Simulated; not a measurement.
# O4Na2Cu2, r2SCAN +U: a self-consistent calculation at fixed positions

Program: an electronic-structure code (development build), plane waves with its own PAW datasets. The cell matches entry 1527508 of the Crystallography Open Database, at 1.038 times its volume per atom.

## Input

Lengths are in Å, energies in eV and positions fractional. Keys for the starting density, mixing and convergence are left out.

```yaml
crystal:
  lattice:
    - [2.78191605, 0.0, 0.0]
    - [-8.34647704, 10.62173612, 0.0]
    - [-1.39245629, -0.03398432, 3.21605895]
  atoms:
    - { symbol: O, position: [0.805, 0.115, 0.92] }
    - { symbol: O, position: [0.805, 0.615, 0.92] }
    - { symbol: O, position: [0.195, 0.385, 0.08] }
    - { symbol: O, position: [0.195, 0.885, 0.08] }
    - { symbol: Na, position: [0.5, 0.25, 0.5] }
    - { symbol: Na, position: [0.5, 0.75, 0.5] }
    - { symbol: Cu, position: [0.0, 0.0, 0.0] }
    - { symbol: Cu, position: [0.0, 0.5, 0.0] }
kpoints:
  mp_grid: { grid: [8, 2, 6], shift: [0.0, 0.0, 0.0] }
magnetization:
  spin_polarized: true
scf:
  occupations: { method: fermi_dirac }
hamiltonian:
  pseudopotentials: { kind: paw }
  xc: r2scan
  hubbard:
    projectors: all-electron-ortho-atomic
    sites: [{ species: Cu, l: d, u_eff: 1.15 }]
basis:
  ecutwfc: 500
```

## Result

- Free energy: -18512.1185 eV per cell, -2314.0148 eV per atom (its zero depends on the PAW datasets)
- Energy extrapolated to zero smearing: -18512.1165 eV per cell
- Valence electrons: 80
- k-points at the start of the run: 52
- Spin: collinear, with every site's spin moment under 0.01 μB

Electrons near each atom are the smooth valence density's integral over a sphere (radii in Å: O 0.95, Na 1.40, Cu 1.40). The spheres may overlap, only waves up to 11 Å⁻¹ are summed, and the values aren't ionic charges.

| Atom | Electrons |
|---|---|
| O 1 | 5.64 |
| O 2 | 5.64 |
| O 3 | 5.64 |
| O 4 | 5.64 |
| Na 5 | 8.45 |
| Na 6 | 8.45 |
| Cu 7 | 19.49 |
| Cu 8 | 19.49 |

Long-wave Fourier components of the smooth valence density, as the integral over the cell of the density times exp(-iG·r), in electrons:

| h k l | d, Å | Re | Im |
|---|---|---|---|
| 0 2 0 | 5.311 | 21.1 | 0.00 |
| 0 0 1 | 3.216 | 32.2 | 0.00 |
| 0 2 -1 | 2.764 | 34.3 | 0.00 |
| 0 2 1 | 2.738 | 50.1 | 0.00 |
| 0 4 0 | 2.655 | 23.8 | 0.00 |
| 1 -2 -1 | 2.485 | 5.23 | 0.00 |
| 1 -4 0 | 2.485 | 5.23 | 0.00 |
| 1 -4 -1 | 2.481 | 24.7 | 0.00 |
| 1 -2 0 | 2.480 | 24.6 | 0.00 |
| 1 0 -1 | 2.075 | 44.0 | 0.00 |
| 1 -6 0 | 2.075 | 44.0 | 0.00 |
| 1 -6 -1 | 2.067 | 16.7 | 0.00 |
| 1 0 0 | 2.067 | 16.7 | 0.00 |
| 0 4 -1 | 2.058 | 0.30 | 0.00 |

This state isn't known to be the ground state.
